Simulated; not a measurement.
# BH3, PBE: a self-consistent calculation at fixed positions

Program: an electronic-structure code (development build), plane waves with its own PAW datasets. The system is an isolated atom, molecule or cluster in a periodic box.

## Input

Lengths are in Å, energies in eV and positions fractional. Keys for the starting density, mixing and convergence are left out.

```yaml
crystal:
  lattice:
    - [9.11831, 0.0, 0.0]
    - [0.0, 7.953104, 0.0]
    - [0.0, 0.0, 9.0901]
  atoms:
    - { symbol: B, position: [0.499851436, 0.508523038, 0.48170823] }
    - { symbol: H, position: [0.602041684, 0.478398088, 0.461055967] }
    - { symbol: H, position: [0.397958316, 0.456263022, 0.39919335] }
    - { symbol: H, position: [0.454415754, 0.543736978, 0.60080665] }
kpoints:
  mp_grid: { grid: [1, 1, 1], shift: [0.0, 0.0, 0.0] }
magnetization:
  spin_polarized: false
scf:
  occupations: { method: methfessel_paxton, width: 0.0351 }
  lower_state_search: "off"
hamiltonian:
  pseudopotentials: { kind: paw }
  xc: pbe
basis:
  ecutwfc: 420
```

## Result

- Free energy: -201.5677 eV per cell, -50.3919 eV per atom (its zero depends on the PAW datasets)
- Energy extrapolated to zero smearing: -201.5677 eV per cell
- Valence electrons: 6
- k-points at the start of the run: 1
- Spin: not polarised

Electrons near each atom are the smooth valence density's integral over a sphere (radii in Å: B 1.15, H 0.66). The spheres may overlap, only waves up to 11 Å⁻¹ are summed, and the values aren't ionic charges.

| Atom | Electrons |
|---|---|
| B 1 | 3.30 |
| H 2 | 0.99 |
| H 3 | 0.74 |
| H 4 | 0.79 |

Long-wave Fourier components of the smooth valence density, as its integral over the cell times exp(-iG·r), in electrons:

| h k l | d, Å | Re | Im |
|---|---|---|---|
| 1 0 0 | 9.118 | -5.16 | -0.31 |
| 0 0 1 | 9.090 | -5.16 | -0.53 |
| 0 1 0 | 7.953 | -5.48 | -0.02 |
| 1 0 1 | 6.438 | 4.39 | 0.51 |
| 1 0 -1 | 6.438 | 4.50 | -0.22 |
| 1 1 0 | 5.994 | 4.72 | 0.22 |
| 1 -1 0 | 5.994 | 4.72 | 0.28 |
| 0 1 1 | 5.986 | 4.35 | 0.51 |
| 0 1 -1 | 5.986 | 5.10 | -0.47 |
| 1 1 1 | 5.004 | -3.72 | -0.32 |
| 1 1 -1 | 5.004 | -4.46 | 0.16 |
| 1 -1 1 | 5.004 | -4.35 | -0.57 |
| 1 -1 -1 | 5.004 | -3.78 | 0.31 |
| 2 0 0 | 4.559 | 3.20 | 0.48 |

This state isn't known to be the ground state.
